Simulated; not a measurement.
# WCl6K2CdSe2O6, PBE: a self-consistent calculation at fixed positions

Program: an electronic-structure code (development build), plane waves with its own PAW datasets. The cell is a stack of two films. It was generated, and needn't be a real material.

## Input

Lengths are in Å, energies in eV and positions fractional. Keys for the starting density, mixing and convergence are left out.

```yaml
crystal:
  lattice:
    - [6.01188, 0.038771, -0.007697]
    - [-0.045069, -7.087244, -0.051849]
    - [-0.012329, 0.071449, 9.585121]
  atoms:
    - { symbol: W, position: [0.896918, 0.093661, 0.323699] }
    - { symbol: Cl, position: [0.190953, 0.262147, 0.24731] }
    - { symbol: Cl, position: [0.747926, 0.390732, 0.385285] }
    - { symbol: Cl, position: [0.749163, 0.132748, 0.109868] }
    - { symbol: Cl, position: [0.6015, 0.919978, 0.400617] }
    - { symbol: Cl, position: [0.046824, 0.794092, 0.259648] }
    - { symbol: Cl, position: [0.541824, 0.616658, 0.069114] }
    - { symbol: K, position: [0.977933, 0.595695, 0.728722] }
    - { symbol: K, position: [0.4826, 0.846873, 0.626769] }
    - { symbol: Cd, position: [0.979231, 0.063968, 0.91492] }
    - { symbol: Se, position: [0.976384, 0.178445, 0.562547] }
    - { symbol: Se, position: [0.476804, 0.274491, 0.802878] }
    - { symbol: O, position: [0.715901, 0.821274, 0.923691] }
    - { symbol: O, position: [0.98187, 0.984166, 0.675097] }
    - { symbol: O, position: [0.242246, 0.811987, 0.923757] }
    - { symbol: O, position: [0.233015, 0.303271, 0.90332] }
    - { symbol: O, position: [0.711921, 0.304672, 0.909352] }
    - { symbol: O, position: [0.480374, 0.456499, 0.689399] }
kpoints:
  mp_grid: { grid: [3, 3, 2], shift: [0.0, 0.0, 0.5] }
magnetization:
  spin_polarized: false
scf:
  occupations: { method: fermi_dirac }
  lower_state_search: "off"
hamiltonian:
  pseudopotentials: { kind: paw }
  xc: pbe
basis:
  ecutwfc: 420
```

## Result

- Free energy: -42527.4723 eV per cell, -2362.6374 eV per atom (its zero depends on the PAW datasets)
- Energy extrapolated to zero smearing: -42527.2619 eV per cell
- Valence electrons: 162
- k-points at the start of the run: 9
- Spin: not polarised

Electrons near each atom are the smooth valence density's integral over a sphere (radii in Å: W 1.40, Cl 1.28, K 1.40, Cd 1.40, Se 1.40, O 0.95). The spheres may overlap, only waves up to 11 Å⁻¹ are summed, and the values aren't ionic charges.

| Atom | Electrons |
|---|---|
| W 1 | 12.64 |
| Cl 2 | 6.26 |
| Cl 3 | 6.24 |
| Cl 4 | 6.36 |
| Cl 5 | 6.38 |
| Cl 6 | 6.16 |
| Cl 7 | 5.86 |
| K 8 | 7.81 |
| K 9 | 7.95 |
| Cd 10 | 18.67 |
| Se 11 | 15.49 |
| Se 12 | 16.44 |
| O 13 | 5.27 |
| O 14 | 5.62 |
| O 15 | 5.24 |
| O 16 | 5.62 |
| O 17 | 5.65 |
| O 18 | 5.67 |

Long-wave Fourier components of the smooth valence density, as its integral over the cell times exp(-iG·r), in electrons:

| h k l | d, Å | Re | Im |
|---|---|---|---|
| 0 0 1 | 9.584 | 10.6 | 26.9 |
| 0 1 0 | 7.086 | 31.4 | -33.5 |
| 1 0 0 | 6.011 | 22.4 | 18.7 |
| 0 1 -1 | 5.739 | -7.43 | 5.18 |
| 0 1 1 | 5.658 | 7.20 | -4.33 |
| 1 0 -1 | 5.099 | -14.0 | 3.38 |
| 1 0 1 | 5.086 | 3.23 | -12.6 |
| 0 0 2 | 4.792 | -6.52 | 25.3 |
| 1 -1 0 | 4.614 | 26.2 | 21.8 |
| 1 1 0 | 4.555 | 36.9 | -2.58 |
| 1 -1 1 | 4.169 | 24.3 | -0.20 |
| 1 -1 -1 | 4.145 | -0.22 | -20.7 |
| 1 1 -1 | 4.133 | 13.5 | 10.4 |
| 1 1 1 | 4.096 | 1.44 | 15.5 |

This state isn't known to be the ground state.
